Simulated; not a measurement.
# Ba2Zn2P2F2, PBE: a self-consistent calculation at fixed positions

Program: an electronic-structure code (development build), plane waves with its own PAW datasets. The cell is disordered. It was generated, and needn't be a real material.

## Input

Lengths are in Å, energies in eV and positions fractional. Keys for the starting density, mixing and convergence are left out.

```yaml
crystal:
  lattice:
    - [5.777903, 0.192468, -0.618593]
    - [0.109892, 6.206675, -0.453345]
    - [0.256806, 0.182426, 4.929555]
  atoms:
    - { symbol: Ba, position: [0.023217, 0.108284, 0.822304] }
    - { symbol: Ba, position: [0.550056, 0.020852, 0.296901] }
    - { symbol: Zn, position: [0.931017, 0.468991, 0.39059] }
    - { symbol: Zn, position: [0.500229, 0.30167, 0.818116] }
    - { symbol: P, position: [0.09061, 0.813162, 0.307] }
    - { symbol: P, position: [0.506043, 0.622008, 0.612165] }
    - { symbol: F, position: [0.648045, 0.869291, 0.80011] }
    - { symbol: F, position: [0.594646, 0.57894, 0.216235] }
kpoints:
  mp_grid: { grid: [3, 3, 4], shift: [0.5, 0.0, 0.5] }
magnetization:
  spin_polarized: false
scf:
  occupations: { method: fermi_dirac }
  lower_state_search: "off"
hamiltonian:
  pseudopotentials: { kind: paw }
  xc: pbe
basis:
  ecutwfc: 420
```

## Result

- Free energy: -21664.6105 eV per cell, -2708.0763 eV per atom (its zero depends on the PAW datasets)
- Energy extrapolated to zero smearing: -21664.5349 eV per cell
- Valence electrons: 68
- k-points at the start of the run: 18
- Spin: not polarised

Electrons near each atom are the smooth valence density's integral over a sphere (radii in Å: Ba 1.40, Zn 1.40, P 1.39, F 0.96). The spheres may overlap, only waves up to 11 Å⁻¹ are summed, and the values aren't ionic charges.

| Atom | Electrons |
|---|---|
| Ba 1 | 7.45 |
| Ba 2 | 7.47 |
| Zn 3 | 11.13 |
| Zn 4 | 11.36 |
| P 5 | 4.36 |
| P 6 | 4.40 |
| F 7 | 6.70 |
| F 8 | 6.66 |

Long-wave Fourier components of the smooth valence density, as its integral over the cell times exp(-iG·r), in electrons:

| h k l | d, Å | Re | Im |
|---|---|---|---|
| 0 1 0 | 6.210 | -3.48 | -3.58 |
| 1 0 0 | 5.797 | -10.5 | 12.6 |
| 0 0 1 | 4.930 | -3.26 | 1.14 |
| 1 1 0 | 4.362 | -4.66 | -3.30 |
| 1 -1 0 | 4.123 | 1.71 | -3.49 |
| 0 1 -1 | 3.923 | -1.76 | -12.5 |
| 1 0 -1 | 3.854 | -10.0 | 6.42 |
| 0 1 1 | 3.803 | 16.4 | 4.98 |
| 1 0 1 | 3.664 | -6.44 | -8.79 |
| 1 1 -1 | 3.371 | 16.2 | 1.23 |
| 1 -1 -1 | 3.187 | 14.0 | -11.1 |
| 1 1 1 | 3.172 | -4.39 | 9.59 |
| 1 -1 1 | 3.139 | 7.51 | 11.0 |
| 0 2 0 | 3.105 | 6.65 | 4.43 |

This state isn't known to be the ground state.
